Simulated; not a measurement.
# Fe6Zn2Se6, a composed functional: a self-consistent calculation at fixed positions

Program: an electronic-structure code (development build), plane waves with its own PAW datasets. The cell is a slab in vacuum. It was generated, and needn't be a real material.

## Input

Lengths are in Å, energies in eV and positions fractional. Keys for the starting density, mixing and convergence are left out.

```yaml
crystal:
  lattice:
    - [8.630926, 0.0, 0.0]
    - [4.243099, -8.479013, 0.0]
    - [0.0, 0.0, 20.15353881]
  atoms:
    - { symbol: Fe, position: [0.064399, 0.210856, 0.54405618] }
    - { symbol: Fe, position: [0.120941, 0.926431, 0.49062321] }
    - { symbol: Fe, position: [0.946247, 0.032391, 0.57523636] }
    - { symbol: Fe, position: [0.833076, 0.012975, 0.45876705] }
    - { symbol: Fe, position: [0.770895, 0.261713, 0.50981032] }
    - { symbol: Fe, position: [0.9636, 0.199567, 0.42272136] }
    - { symbol: Zn, position: [0.286071, 0.432309, 0.487374] }
    - { symbol: Zn, position: [0.602942, 0.779812, 0.51555799] }
    - { symbol: Se, position: [0.374692, 0.694679, 0.42176216] }
    - { symbol: Se, position: [0.997278, 0.774571, 0.51916672] }
    - { symbol: Se, position: [0.623947, 0.116264, 0.55538386] }
    - { symbol: Se, position: [0.539522, 0.506965, 0.57823784] }
    - { symbol: Se, position: [0.914653, 0.438857, 0.48740346] }
    - { symbol: Se, position: [0.300402, 0.08822, 0.45327995] }
kpoints:
  mp_grid: { grid: [3, 2, 1], shift: [0.5, 0.0, 0.0] }
magnetization:
  spin_polarized: false
scf:
  occupations: { method: fermi_dirac }
  lower_state_search: "off"
hamiltonian:
  pseudopotentials: { kind: paw }
  xc: { exchange: rpbe, correlation: lyp }
efield:
  axis: 3
  dipole_correction: true
basis:
  ecutwfc: 420
```

## Result

- Free energy: -66406.7225 eV per cell, -4743.3373 eV per atom (its zero depends on the PAW datasets)
- Energy extrapolated to zero smearing: -66406.2928 eV per cell
- Valence electrons: 216
- k-points at the start of the run: 4
- Spin: not polarised

Electrons near each atom are the smooth valence density's integral over a sphere (radii in Å: Fe 1.40, Zn 1.40, Se 1.40). The spheres may overlap, only waves up to 11 Å⁻¹ are summed, and the values aren't ionic charges.

| Atom | Electrons |
|---|---|
| Fe 1 | 15.58 |
| Fe 2 | 15.85 |
| Fe 3 | 15.68 |
| Fe 4 | 15.62 |
| Fe 5 | 15.78 |
| Fe 6 | 15.42 |
| Zn 7 | 10.74 |
| Zn 8 | 10.74 |
| Se 9 | 14.70 |
| Se 10 | 15.09 |
| Se 11 | 14.91 |
| Se 12 | 14.70 |
| Se 13 | 15.03 |
| Se 14 | 14.81 |

Long-wave Fourier components of the smooth valence density, as its integral over the cell times exp(-iG·r), in electrons:

| h k l | d, Å | Re | Im |
|---|---|---|---|
| 0 0 1 | 20.154 | -203 | 1.82 |
| 0 0 2 | 10.077 | 169 | -3.32 |
| 0 1 0 | 8.479 | 34.8 | -29.2 |
| 0 1 1 | 7.816 | -29.3 | 26.0 |
| 0 1 -1 | 7.816 | -36.6 | 28.7 |
| 1 0 0 | 7.718 | 38.9 | 13.1 |
| 1 1 0 | 7.665 | 56.2 | -19.8 |
| 1 0 1 | 7.208 | -51.0 | -15.7 |
| 1 0 -1 | 7.208 | -25.7 | -9.60 |
| 1 1 1 | 7.165 | -59.9 | 21.6 |
| 1 1 -1 | 7.165 | -40.7 | 13.5 |
| 0 0 3 | 6.718 | -122 | 4.25 |
| 0 1 2 | 6.488 | 21.5 | -19.7 |
| 0 1 -2 | 6.488 | 34.0 | -24.7 |

This state isn't known to be the ground state.
